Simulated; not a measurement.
# F6KVEu2, PBEsol: a self-consistent calculation at fixed positions

Program: an electronic-structure code (development build), plane waves with its own PAW datasets. The cell is a known structure type with other elements put in, then strained and with its atoms displaced. It was generated, and needn't be a real material.

## Input

Lengths are in Å, energies in eV and positions fractional. Keys for the starting density, mixing and convergence are left out.

```yaml
crystal:
  lattice:
    - [0.114305, 4.399424, 4.050729]
    - [4.354348, 0.035902, 4.129131]
    - [4.300288, 4.423766, 0.089963]
  atoms:
    - { symbol: F, position: [0.774952, 0.219526, 0.223719] }
    - { symbol: F, position: [0.217072, 0.783893, 0.220675] }
    - { symbol: F, position: [0.217753, 0.774225, 0.792658] }
    - { symbol: F, position: [0.774543, 0.217788, 0.782156] }
    - { symbol: F, position: [0.220303, 0.213152, 0.776234] }
    - { symbol: F, position: [0.778637, 0.799145, 0.21036] }
    - { symbol: K, position: [0.499054, 0.502155, 0.489907] }
    - { symbol: V, position: [0.008106, 0.988254, 0.012408] }
    - { symbol: Eu, position: [0.252241, 0.241289, 0.250552] }
    - { symbol: Eu, position: [0.738063, 0.745435, 0.75953] }
kpoints:
  mp_grid: { grid: [4, 4, 4], shift: [0.5, 0.5, 0.5] }
magnetization:
  spin_polarized: false
scf:
  occupations: { method: gaussian, width: 0.0186 }
  lower_state_search: "off"
hamiltonian:
  pseudopotentials: { kind: paw }
  xc: pbesol
basis:
  ecutwfc: 420
```

## Result

- Free energy: -26523.6362 eV per cell, -2652.3636 eV per atom (its zero depends on the PAW datasets)
- Energy extrapolated to zero smearing: -26523.6172 eV per cell
- Valence electrons: 98
- k-points at the start of the run: 32
- Spin: not polarised

Electrons near each atom are the smooth valence density's integral over a sphere (radii in Å: F 0.96, K 1.40, V 1.40, Eu 1.40). The spheres may overlap, only waves up to 11 Å⁻¹ are summed, and the values aren't ionic charges.

| Atom | Electrons |
|---|---|
| F 1 | 6.72 |
| F 2 | 6.74 |
| F 3 | 6.73 |
| F 4 | 6.68 |
| F 5 | 6.78 |
| F 6 | 6.81 |
| K 7 | 8.10 |
| V 8 | 14.59 |
| Eu 9 | 14.76 |
| Eu 10 | 14.76 |

Long-wave Fourier components of the smooth valence density, as its integral over the cell times exp(-iG·r), in electrons:

| h k l | d, Å | Re | Im |
|---|---|---|---|
| 1 1 1 | 4.977 | 11.7 | -0.94 |
| 0 1 0 | 4.924 | 12.2 | 0.76 |
| 0 0 1 | 4.831 | 12.2 | -1.31 |
| 1 0 0 | 4.797 | 9.37 | -0.48 |
| 1 0 1 | 4.393 | 4.92 | -0.81 |
| 0 1 1 | 4.267 | 5.19 | 0.27 |
| 1 1 0 | 4.043 | 5.86 | -0.39 |
| 1 1 2 | 3.082 | 24.2 | 0.78 |
| 1 -1 0 | 3.040 | 23.7 | -1.07 |
| 1 2 1 | 2.996 | 24.0 | 2.23 |
| 2 1 1 | 2.978 | 23.3 | 0.46 |
| 0 1 -1 | 2.971 | 23.7 | 3.79 |
| 1 0 -1 | 2.877 | 22.6 | 1.13 |
| 2 1 2 | 2.643 | 2.19 | -2.13 |

This state isn't known to be the ground state.
